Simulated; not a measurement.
# Pt2F8, r2SCAN: a self-consistent calculation at fixed positions

Program: an electronic-structure code (development build), plane waves with its own PAW datasets. The cell is a slab in vacuum. It was generated, and needn't be a real material.

## Input

Lengths are in Å, energies in eV and positions fractional. Keys for the starting density, mixing and convergence are left out.

```yaml
crystal:
  lattice:
    - [5.769828, 0.0, 0.0]
    - [-1.470223, 5.326857, 0.0]
    - [0.0, 0.0, 19.81676322]
  atoms:
    - { symbol: Pt, position: [0.858914, 0.104715, 0.44748117] }
    - { symbol: Pt, position: [0.275361, 0.715878, 0.49811037] }
    - { symbol: F, position: [0.197355, 0.358895, 0.44255762] }
    - { symbol: F, position: [0.594264, 0.852771, 0.44148957] }
    - { symbol: F, position: [0.10836, 0.84793, 0.42892979] }
    - { symbol: F, position: [0.467375, 0.562153, 0.57107022] }
    - { symbol: F, position: [0.985619, 0.601739, 0.56439989] }
    - { symbol: F, position: [0.387266, 0.018546, 0.54892609] }
    - { symbol: F, position: [0.849103, 0.09869, 0.5425089] }
    - { symbol: F, position: [0.68755, 0.28257, 0.45905062] }
kpoints:
  mp_grid: { grid: [3, 4, 1], shift: [0.0, 0.0, 0.0] }
magnetization:
  spin_polarized: false
scf:
  occupations: { method: fermi_dirac }
  lower_state_search: "off"
hamiltonian:
  pseudopotentials: { kind: paw }
  xc: r2scan
efield:
  axis: 3
  dipole_correction: true
  amplitude: 0.238
basis:
  ecutwfc: 500
```

## Result

- Free energy: -31535.8821 eV per cell, -3153.5882 eV per atom (its zero depends on the PAW datasets)
- Energy extrapolated to zero smearing: -31535.8273 eV per cell
- Valence electrons: 92
- k-points at the start of the run: 7
- Spin: not polarised

Electrons near each atom are the smooth valence density's integral over a sphere (radii in Å: Pt 1.40, F 0.96). The spheres may overlap, only waves up to 11 Å⁻¹ are summed, and the values aren't ionic charges.

| Atom | Electrons |
|---|---|
| Pt 1 | 18.47 |
| Pt 2 | 16.91 |
| F 3 | 6.67 |
| F 4 | 6.86 |
| F 5 | 6.74 |
| F 6 | 6.53 |
| F 7 | 6.54 |
| F 8 | 6.64 |
| F 9 | 6.61 |
| F 10 | 7.10 |

Long-wave Fourier components of the smooth valence density, as the integral over the cell of the density times exp(-iG·r), in electrons:

| h k l | d, Å | Re | Im |
|---|---|---|---|
| 0 0 1 | 19.817 | -86.5 | -5.82 |
| 0 0 2 | 9.908 | 71.2 | 10.6 |
| 0 0 3 | 6.606 | -49.2 | -13.7 |
| 1 0 0 | 5.562 | 5.26 | -3.68 |
| 1 0 1 | 5.355 | -2.12 | -0.30 |
| 1 0 -1 | 5.355 | -7.27 | 7.80 |
| 0 1 0 | 5.327 | 11.1 | 6.38 |
| 0 1 1 | 5.144 | -13.9 | -12.2 |
| 0 1 -1 | 5.144 | -7.29 | 0.14 |
| 0 0 4 | 4.954 | 24.7 | 14.7 |
| 1 0 2 | 4.850 | -1.68 | 3.15 |
| 1 0 -2 | 4.850 | 8.00 | -11.1 |
| 0 1 2 | 4.692 | 15.2 | 16.0 |
| 0 1 -2 | 4.692 | 3.00 | -5.66 |

This state isn't known to be the ground state.
